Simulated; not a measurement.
# PdIF, BLYP: a self-consistent calculation at fixed positions

Program: an electronic-structure code (development build), plane waves with its own PAW datasets. The system is an isolated atom, molecule or cluster in a periodic box.

## Input

Lengths are in Å, energies in eV and positions fractional. Keys for the starting density, mixing and convergence are left out.

```yaml
crystal:
  lattice:
    - [14.205385, 0.0, 0.0]
    - [0.0, 14.233292, 0.0]
    - [0.0, 0.0, 14.789777]
  atoms:
    - { symbol: Pd, position: [0.513995667, 0.488014375, 0.514773428] }
    - { symbol: I, position: [0.417778977, 0.583040142, 0.401271178] }
    - { symbol: F, position: [0.582221023, 0.416959858, 0.598728822] }
kpoints:
  mp_grid: { grid: [1, 1, 1], shift: [0.0, 0.0, 0.0] }
magnetization:
  spin_polarized: false
scf:
  occupations: { method: fermi_dirac }
  lower_state_search: "off"
hamiltonian:
  pseudopotentials: { kind: paw }
  xc: blyp
basis:
  ecutwfc: 420
```

## Result

- Free energy: -15326.8025 eV per cell, -5108.9342 eV per atom (its zero depends on the PAW datasets)
- Energy extrapolated to zero smearing: -15326.6115 eV per cell
- Valence electrons: 42
- k-points at the start of the run: 1
- Spin: not polarised

Electrons near each atom are the smooth valence density's integral over a sphere (radii in Å: Pd 1.40, I 1.40, F 0.96). The spheres may overlap, only waves up to 11 Å⁻¹ are summed, and the values aren't ionic charges.

| Atom | Electrons |
|---|---|
| Pd 1 | 17.15 |
| I 2 | 15.01 |
| F 3 | 6.63 |

Long-wave Fourier components of the smooth valence density, as its integral over the cell times exp(-iG·r), in electrons:

| h k l | d, Å | Re | Im |
|---|---|---|---|
| 0 0 1 | 14.790 | -36.6 | -3.84 |
| 0 1 0 | 14.233 | -37.8 | 3.36 |
| 1 0 0 | 14.205 | -37.9 | -3.10 |
| 0 1 1 | 10.255 | 40.1 | 0.59 |
| 0 1 -1 | 10.255 | 26.4 | -5.40 |
| 1 0 1 | 10.245 | 26.5 | 5.16 |
| 1 0 -1 | 10.245 | 40.1 | -0.85 |
| 1 1 0 | 10.055 | 40.1 | -0.26 |
| 1 -1 0 | 10.055 | 28.5 | 5.02 |
| 1 1 1 | 8.315 | -35.1 | -3.26 |
| 1 1 -1 | 8.315 | -35.0 | 3.75 |
| 1 -1 1 | 8.315 | -14.1 | -4.53 |
| 1 -1 -1 | 8.315 | -37.3 | -2.35 |
| 0 0 2 | 7.395 | 23.3 | 4.99 |

This state isn't known to be the ground state.
